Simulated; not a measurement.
# CZn, revPBE: a self-consistent calculation at fixed positions

Program: an electronic-structure code (development build), plane waves with its own PAW datasets. The cell is a known structure type with other elements put in, at an estimated volume. It was generated, and needn't be a real material.

## Input

Lengths are in Å, energies in eV and positions fractional. Keys for the starting density, mixing and convergence are left out.

```yaml
crystal:
  lattice:
    - [2.911761, 0.0, 0.0]
    - [0.0, 2.911761, 0.0]
    - [0.0, 0.0, 2.911761]
  atoms:
    - { symbol: C, position: [0.0, 0.0, 0.0] }
    - { symbol: Zn, position: [0.5, 0.5, 0.5] }
kpoints:
  mp_grid: { grid: [6, 6, 6], shift: [0.5, 0.5, 0.5] }
magnetization:
  spin_polarized: false
scf:
  occupations: { method: cold, width: 0.0852 }
  lower_state_search: "off"
hamiltonian:
  pseudopotentials: { kind: paw }
  xc: revpbe
basis:
  ecutwfc: 420
```

## Result

- Free energy: -3570.8099 eV per cell, -1785.4049 eV per atom (its zero depends on the PAW datasets)
- Energy extrapolated to zero smearing: -3570.8098 eV per cell
- Valence electrons: 16
- k-points at the start of the run: 10
- Spin: not polarised

Electrons near each atom are the smooth valence density's integral over a sphere (radii in Å: C 1.06, Zn 1.40). The spheres may overlap, only waves up to 11 Å⁻¹ are summed, and the values aren't ionic charges.

| Atom | Electrons |
|---|---|
| C 1 | 3.26 |
| Zn 2 | 10.97 |

Long-wave Fourier components of the smooth valence density, as its integral over the cell times exp(-iG·r), in electrons:

| h k l | d, Å | Re | Im |
|---|---|---|---|
| 0 0 1 | 2.912 | -6.06 | 0.00 |
| 0 1 0 | 2.912 | -6.06 | 0.00 |
| 1 0 0 | 2.912 | -6.06 | 0.00 |
| 0 1 1 | 2.059 | 7.70 | 0.00 |
| 0 1 -1 | 2.059 | 7.70 | 0.00 |
| 1 0 1 | 2.059 | 7.70 | 0.00 |
| 1 0 -1 | 2.059 | 7.70 | 0.00 |
| 1 1 0 | 2.059 | 7.70 | 0.00 |
| 1 -1 0 | 2.059 | 7.70 | 0.00 |
| 1 1 1 | 1.681 | -4.91 | 0.00 |
| 1 1 -1 | 1.681 | -4.91 | 0.00 |
| 1 -1 1 | 1.681 | -4.91 | 0.00 |
| 1 -1 -1 | 1.681 | -4.91 | 0.00 |
| 0 0 2 | 1.456 | 5.09 | 0.00 |

This state isn't known to be the ground state.
